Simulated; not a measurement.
# BaAlGeH, a composed functional: a self-consistent calculation at fixed positions

Program: an electronic-structure code (development build), plane waves with its own PAW datasets. The cell is a known structure type with other elements put in, at an estimated volume, with no exact symmetry. It was generated, and needn't be a real material.

## Input

Lengths are in Å, energies in eV and positions fractional. Keys for the starting density, mixing and convergence are left out.

```yaml
crystal:
  lattice:
    - [2.11673863, 3.89988406, -0.03191336]
    - [-2.19343947, 3.94416784, 0.12240524]
    - [-0.18526275, 0.06272178, 5.41299356]
  atoms:
    - { symbol: Ba, position: [0.999223, 0.053896, 0.998943] }
    - { symbol: Al, position: [0.65277, 0.690396, 0.526126] }
    - { symbol: Ge, position: [0.345661, 0.325954, 0.449294] }
    - { symbol: H, position: [0.703188, 0.653922, 0.87591] }
kpoints:
  mp_grid: { grid: [3, 3, 2], shift: [0, 0, 0] }
magnetization:
  spin_polarized: false
scf:
  occupations: { method: methfessel_paxton, width: 0.012 }
hamiltonian:
  pseudopotentials: { kind: paw }
  xc:
    exchange: pbe
    correlation: pbe
    exx: { coeff: 0.204, omega: 0.222 }
basis:
  ecutwfc: 420
```

## Result

The hybrid ran on the mesh above. Its free energy and density were then corrected to a 5×5×4 mesh, by adding the change that a PBE run showed between the two meshes.

- Free energy: -10804.7508 eV per cell, -2701.1877 eV per atom (its zero depends on the PAW datasets)
- Valence electrons: 28
- k-points at the start of the run: 10
- Spin: not polarised

Electrons near each atom are the smooth valence density's integral over a sphere (radii in Å: Ba 1.40, Al 1.40, Ge 1.40, H 0.66). The spheres may overlap, only waves up to 11 Å⁻¹ are summed, and the values aren't ionic charges.

| Atom | Electrons |
|---|---|
| Ba 1 | 7.38 |
| Al 2 | 2.05 |
| Ge 3 | 12.99 |
| H 4 | 0.67 |

Long-wave Fourier components of the smooth valence density, as its integral over the cell times exp(-iG·r), in electrons:

| h k l | d, Å | Re | Im |
|---|---|---|---|
| 0 0 1 | 5.402 | -6.01 | -2.88 |
| 1 1 0 | 3.921 | -1.67 | 6.61 |
| 0 1 0 | 3.802 | -1.36 | -9.77 |
| 1 0 0 | 3.742 | -2.21 | -7.38 |
| 0 1 1 | 3.220 | 4.58 | 8.29 |
| 1 1 1 | 3.207 | 11.5 | -8.52 |
| 1 0 -1 | 3.151 | 12.5 | 6.33 |
| 1 1 -1 | 3.140 | 4.65 | -10.6 |
| 0 1 -1 | 3.009 | 10.5 | 5.99 |
| 1 0 1 | 3.006 | 5.63 | 9.27 |
| 0 0 2 | 2.701 | 10.2 | 6.03 |
| 0 1 2 | 2.281 | 2.45 | -8.75 |
| 1 2 0 | 2.253 | 9.70 | -0.91 |
| 1 1 2 | 2.248 | -5.11 | 2.46 |

This state isn't known to be the ground state.
